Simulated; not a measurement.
# Ti2Ni4O8, PBE +U: a self-consistent calculation at fixed positions

Program: an electronic-structure code (development build), plane waves with its own PAW datasets. The cell is a known structure type with other elements put in, at an estimated volume. It was generated, and needn't be a real material.

## Input

Lengths are in Å, energies in eV and positions fractional. Keys for the starting density, mixing and convergence are left out.

```yaml
crystal:
  lattice:
    - [0.0, 4.12444997, 4.12444997]
    - [4.12444997, 0.0, 4.12444997]
    - [4.12444997, 4.12444997, 0.0]
  atoms:
    - { symbol: Ti, position: [0.0, 0.0, 0.0], spin: 1.0 }
    - { symbol: Ti, position: [0.25, 0.25, 0.25], spin: 1.0 }
    - { symbol: Ni, position: [0.625, 0.625, 0.625], spin: 2.0 }
    - { symbol: Ni, position: [0.125, 0.625, 0.625], spin: 2.0 }
    - { symbol: Ni, position: [0.625, 0.625, 0.125], spin: 2.0 }
    - { symbol: Ni, position: [0.625, 0.125, 0.625], spin: 2.0 }
    - { symbol: O, position: [0.375, 0.375, 0.375] }
    - { symbol: O, position: [0.375, 0.875, 0.875] }
    - { symbol: O, position: [0.375, 0.375, 0.875] }
    - { symbol: O, position: [0.875, 0.375, 0.875] }
    - { symbol: O, position: [0.875, 0.375, 0.375] }
    - { symbol: O, position: [0.875, 0.875, 0.875] }
    - { symbol: O, position: [0.375, 0.875, 0.375] }
    - { symbol: O, position: [0.875, 0.875, 0.375] }
kpoints:
  mp_grid: { grid: [4, 4, 4], shift: [0.0, 0.0, 0.0] }
magnetization:
  spin_polarized: true
scf:
  occupations: { method: fermi_dirac, width: 0.0269 }
hamiltonian:
  pseudopotentials: { kind: paw }
  xc: pbe
  hubbard:
    projectors: all-electron-ortho-atomic
    sites:
      - { species: Ni, l: d, u_eff: 6.27 }
      - { species: Ti, l: d, u_eff: 5.95 }
basis:
  ecutwfc: 420
```

## Result

- Free energy: -32885.8324 eV per cell, -2348.9880 eV per atom (its zero depends on the PAW datasets)
- Energy extrapolated to zero smearing: -32885.8324 eV per cell
- Valence electrons: 144
- k-points at the start of the run: 8
- Spin: collinear
- Total spin moment of the cell: about 8.0 μB

Electrons near each atom are the smooth valence density's integral over a sphere (radii in Å: Ti 1.40, Ni 1.38, O 0.95). The spheres may overlap, only waves up to 11 Å⁻¹ are summed, and the values aren't ionic charges. The spin moments are the program's own, from other spheres that don't overlap.

| Atom | Electrons | Spin moment, μB |
|---|---|---|
| Ti 1 | 12.72 | 0.08 |
| Ti 2 | 12.72 | 0.08 |
| Ni 3 | 17.71 | 1.70 |
| Ni 4 | 17.71 | 1.70 |
| Ni 5 | 17.71 | 1.70 |
| Ni 6 | 17.71 | 1.70 |
| O 7 | 5.82 | 0.08 |
| O 8 | 5.82 | 0.08 |
| O 9 | 5.82 | 0.08 |
| O 10 | 5.82 | 0.08 |
| O 11 | 5.82 | 0.08 |
| O 12 | 5.82 | 0.08 |
| O 13 | 5.82 | 0.08 |
| O 14 | 5.82 | 0.08 |

Long-wave Fourier components of the smooth valence density, as its integral over the cell times exp(-iG·r), in electrons:

| h k l | d, Å | Re | Im |
|---|---|---|---|
| 0 0 1 | 4.763 | -12.9 | 12.9 |
| 0 1 0 | 4.763 | -12.9 | 12.9 |
| 1 0 0 | 4.763 | -12.9 | 12.9 |
| 1 1 1 | 4.763 | -12.9 | -12.9 |
| 0 1 -1 | 2.916 | 13.9 | 0.00 |
| 1 0 -1 | 2.916 | 13.9 | 0.00 |
| 1 1 2 | 2.916 | 13.9 | 0.00 |
| 1 2 1 | 2.916 | 13.9 | 0.00 |
| 1 -1 0 | 2.916 | 13.9 | 0.00 |
| 2 1 1 | 2.916 | 13.9 | 0.00 |
| 0 1 2 | 2.487 | 23.4 | 23.4 |
| 0 2 1 | 2.487 | 23.4 | 23.4 |
| 1 0 2 | 2.487 | 23.4 | 23.4 |
| 1 1 -1 | 2.487 | 23.4 | -23.4 |

This state isn't known to be the ground state.
